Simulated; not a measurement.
# Br4Ru, a composed functional: a self-consistent calculation at fixed positions

Program: an electronic-structure code (development build), plane waves with its own PAW datasets. The cell is a known structure type with other elements put in, at an estimated volume. It was generated, and needn't be a real material.

## Input

Lengths are in Å, energies in eV and positions fractional. Keys for the starting density, mixing and convergence are left out.

```yaml
crystal:
  lattice:
    - [4.148377, 4.356084, 0.0]
    - [4.148377, -4.356084, 0.0]
    - [0.0, 0.0, -3.725116]
  atoms:
    - { symbol: Br, position: [0.1894, 0.8106, 0.5] }
    - { symbol: Br, position: [0.8106, 0.1894, 0.5] }
    - { symbol: Ru, position: [0.0, 0.0, 0.0], spin: 2.0 }
    - { symbol: Br, position: [0.2852, 0.2852, 0.0] }
    - { symbol: Br, position: [0.7148, 0.7148, 0.0] }
kpoints:
  mp_grid: { grid: [2, 2, 3], shift: [0, 0, 0] }
magnetization:
  spin_polarized: true
scf:
  occupations: { method: cold, width: 0.0405 }
hamiltonian:
  pseudopotentials: { kind: paw }
  xc:
    exchange: pbe
    correlation: pbe
    exx: [{ coeff: 0.249, omega: 0.905 }, { coeff: 0.088 }]
basis:
  ecutwfc: 420
```

## Result

The hybrid ran on the mesh above. Its free energy and density were then corrected to a 3×3×5 mesh, by adding the change that a PBE run showed between the two meshes.

- Free energy: -17020.7257 eV per cell, -3404.1451 eV per atom (its zero depends on the PAW datasets)
- Valence electrons: 44
- k-points at the start of the run: 6
- Spin: collinear
- Total spin moment of the cell: about 2.3 μB

Electrons near each atom are the smooth valence density's integral over a sphere (radii in Å: Br 1.40, Ru 1.40). The spheres may overlap, only waves up to 11 Å⁻¹ are summed, and the values aren't ionic charges. The spin moments are the program's own, from other spheres that don't overlap.

| Atom | Electrons | Spin moment, μB |
|---|---|---|
| Br 1 | 6.14 | 0.01 |
| Br 2 | 6.14 | 0.01 |
| Ru 3 | 15.17 | 1.21 |
| Br 4 | 6.11 | 0.17 |
| Br 5 | 6.11 | 0.17 |

Long-wave Fourier components of the smooth valence density, as its integral over the cell times exp(-iG·r), in electrons:

| h k l | d, Å | Re | Im |
|---|---|---|---|
| 0 1 0 | 6.008 | 15.5 | 0.00 |
| 1 0 0 | 6.008 | 15.5 | 0.00 |
| 1 -1 0 | 4.356 | 14.8 | 0.00 |
| 1 1 0 | 4.148 | 12.4 | 0.00 |
| 0 0 1 | 3.725 | 11.1 | 0.00 |
| 0 1 1 | 3.166 | 6.34 | 0.00 |
| 0 1 -1 | 3.166 | 6.34 | 0.00 |
| 1 0 1 | 3.166 | 6.34 | 0.00 |
| 1 0 -1 | 3.166 | 6.34 | 0.00 |
| 0 2 0 | 3.004 | 0.37 | 0.00 |
| 2 0 0 | 3.004 | 0.37 | 0.00 |
| 1 -1 1 | 2.831 | 17.7 | 0.00 |
| 1 -1 -1 | 2.831 | 17.7 | 0.00 |
| 1 1 1 | 2.772 | -0.34 | 0.00 |

This state isn't known to be the ground state.
